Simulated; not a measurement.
# LaCoO3, PBEsol +U with spin-orbit coupling: a self-consistent calculation at fixed positions

Program: an electronic-structure code (development build), plane waves with its own PAW datasets. The cell is a known structure type with other elements put in, at an estimated volume. It was generated, and needn't be a real material.

## Input

Lengths are in Å, energies in eV and positions fractional. Keys for the starting density, mixing and convergence are left out.

```yaml
crystal:
  lattice:
    - [3.781347, 0.0, 0.0]
    - [0.0, 3.781347, 0.0]
    - [0.0, 0.0, 3.781347]
  atoms:
    - { symbol: La, position: [0.0, 0.0, 0.0] }
    - { symbol: Co, position: [0.5, 0.5, 0.5], spin: 3, spin_axis: [1.0, 0.0, 0.0] }
    - { symbol: O, position: [0.0, 0.5, 0.5] }
    - { symbol: O, position: [0.5, 0.0, 0.5] }
    - { symbol: O, position: [0.5, 0.5, 0.0] }
kpoints:
  mp_grid: { grid: [5, 5, 5], shift: [0.0, 0.0, 0.0] }
magnetization:
  noncollinear: true
  spin_orbit: true
scf:
  occupations: { method: fermi_dirac }
hamiltonian:
  pseudopotentials: { kind: paw_fr }
  xc: pbesol
  hubbard:
    projectors: all-electron-ortho-atomic
    sites: [{ species: Co, l: d, u_eff: 1.8 }]
basis:
  ecutwfc: 420
```

## Result

- Free energy: -12944.9674 eV per cell, -2588.9935 eV per atom (its zero depends on the PAW datasets)
- Energy extrapolated to zero smearing: -12944.9237 eV per cell
- Valence electrons: 46
- k-points at the start of the run: 18
- Spin: spinor wavefunctions
- Total spin moment of the cell: about (1.0, 0.0, 0.0) μB

Electrons near each atom are the smooth valence density's integral over a sphere (radii in Å: La 1.40, Co 1.39, O 0.95). The spheres may overlap, only waves up to 11 Å⁻¹ are summed, and the values aren't ionic charges. The spin moments are the program's own, under a smooth weight round each atom that overlaps its neighbours', so an atom can show some of a neighbour's spin and they needn't add up to the total.

| Atom | Electrons | Spin moment (x, y, z), μB |
|---|---|---|
| La 1 | 8.17 | 0.01, 0.00, 0.00 |
| Co 2 | 18.13 | 0.94, 0.00, 0.00 |
| O 3 | 5.69 | 0.10, 0.00, 0.00 |
| O 4 | 5.69 | 0.09, 0.00, 0.00 |
| O 5 | 5.69 | 0.09, 0.00, 0.00 |

Eigenvalues of the Hubbard occupation matrices (spin and orbital together):

- Co 2 3d: 0.29 0.29 0.59 0.60 0.80 0.91 0.92 0.99 0.99 0.99

Long-wave Fourier components of the smooth valence density, as its integral over the cell times exp(-iG·r), in electrons:

| h k l | d, Å | Re | Im |
|---|---|---|---|
| 0 0 1 | 3.781 | -13.2 | 0.00 |
| 0 1 0 | 3.781 | -13.2 | 0.00 |
| 1 0 0 | 3.781 | -13.2 | 0.00 |
| 0 1 1 | 2.674 | 10.8 | 0.00 |
| 0 1 -1 | 2.674 | 10.8 | 0.00 |
| 1 0 1 | 2.674 | 10.8 | 0.00 |
| 1 0 -1 | 2.674 | 10.8 | 0.00 |
| 1 1 0 | 2.674 | 10.8 | 0.00 |
| 1 -1 0 | 2.674 | 10.8 | 0.00 |
| 1 1 1 | 2.183 | 1.81 | 0.00 |
| 1 1 -1 | 2.183 | 1.81 | 0.00 |
| 1 -1 1 | 2.183 | 1.81 | 0.00 |
| 1 -1 -1 | 2.183 | 1.81 | 0.00 |
| 0 0 2 | 1.891 | 18.4 | 0.00 |

This state isn't known to be the ground state.
